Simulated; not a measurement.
# Ga3Nb, PBE: a self-consistent calculation at fixed positions

Program: an electronic-structure code (development build), plane waves with its own PAW datasets. The cell matches entry 1522506 of the Crystallography Open Database, at 1.043 times its volume per atom.

## Input

Lengths are in Å, energies in eV and positions fractional. Keys for the starting density, mixing and convergence are left out.

```yaml
crystal:
  lattice:
    - [0.0, 3.843325, 0.0]
    - [3.843325, 0.0, 0.0]
    - [1.921663, 1.921663, -4.431486]
  atoms:
    - { symbol: Ga, position: [0.5, 0.5, 0.0] }
    - { symbol: Nb, position: [0.0, 0.0, 0.0] }
    - { symbol: Ga, position: [0.75, 0.25, 0.5] }
    - { symbol: Ga, position: [0.25, 0.75, 0.5] }
kpoints:
  mp_grid: { grid: [5, 5, 4], shift: [0.0, 0.0, 0.5] }
magnetization:
  spin_polarized: false
scf:
  occupations: { method: fermi_dirac }
  lower_state_search: "off"
hamiltonian:
  pseudopotentials: { kind: paw }
  xc: pbe
basis:
  ecutwfc: 420
```

## Result

- Free energy: -15902.5483 eV per cell, -3975.6371 eV per atom (its zero depends on the PAW datasets)
- Energy extrapolated to zero smearing: -15902.5335 eV per cell
- Valence electrons: 52
- k-points at the start of the run: 30
- Spin: not polarised

Electrons near each atom are the smooth valence density's integral over a sphere (radii in Å: Ga 1.40, Nb 1.40). The spheres may overlap, only waves up to 11 Å⁻¹ are summed, and the values aren't ionic charges.

| Atom | Electrons |
|---|---|
| Ga 1 | 12.21 |
| Nb 2 | 11.36 |
| Ga 3 | 12.15 |
| Ga 4 | 12.15 |

Long-wave Fourier components of the smooth valence density, as its integral over the cell times exp(-iG·r), in electrons:

| h k l | d, Å | Re | Im |
|---|---|---|---|
| 0 0 1 | 4.431 | -1.36 | 0.00 |
| 0 1 0 | 3.526 | -1.84 | 0.00 |
| 0 1 1 | 3.526 | -1.84 | 0.00 |
| 1 0 0 | 3.526 | -1.84 | 0.00 |
| 1 0 1 | 3.526 | -1.84 | 0.00 |
| 1 1 1 | 2.718 | -2.56 | 0.00 |
| 1 -1 0 | 2.718 | -2.57 | 0.00 |
| 0 1 2 | 2.342 | -3.02 | 0.00 |
| 0 1 -1 | 2.342 | -3.02 | 0.00 |
| 1 0 2 | 2.342 | -3.02 | 0.00 |
| 1 0 -1 | 2.342 | -3.02 | 0.00 |
| 1 1 0 | 2.317 | 27.9 | 0.00 |
| 1 1 2 | 2.317 | 27.9 | 0.00 |
| 1 -1 1 | 2.317 | 27.9 | 0.00 |

This state isn't known to be the ground state.
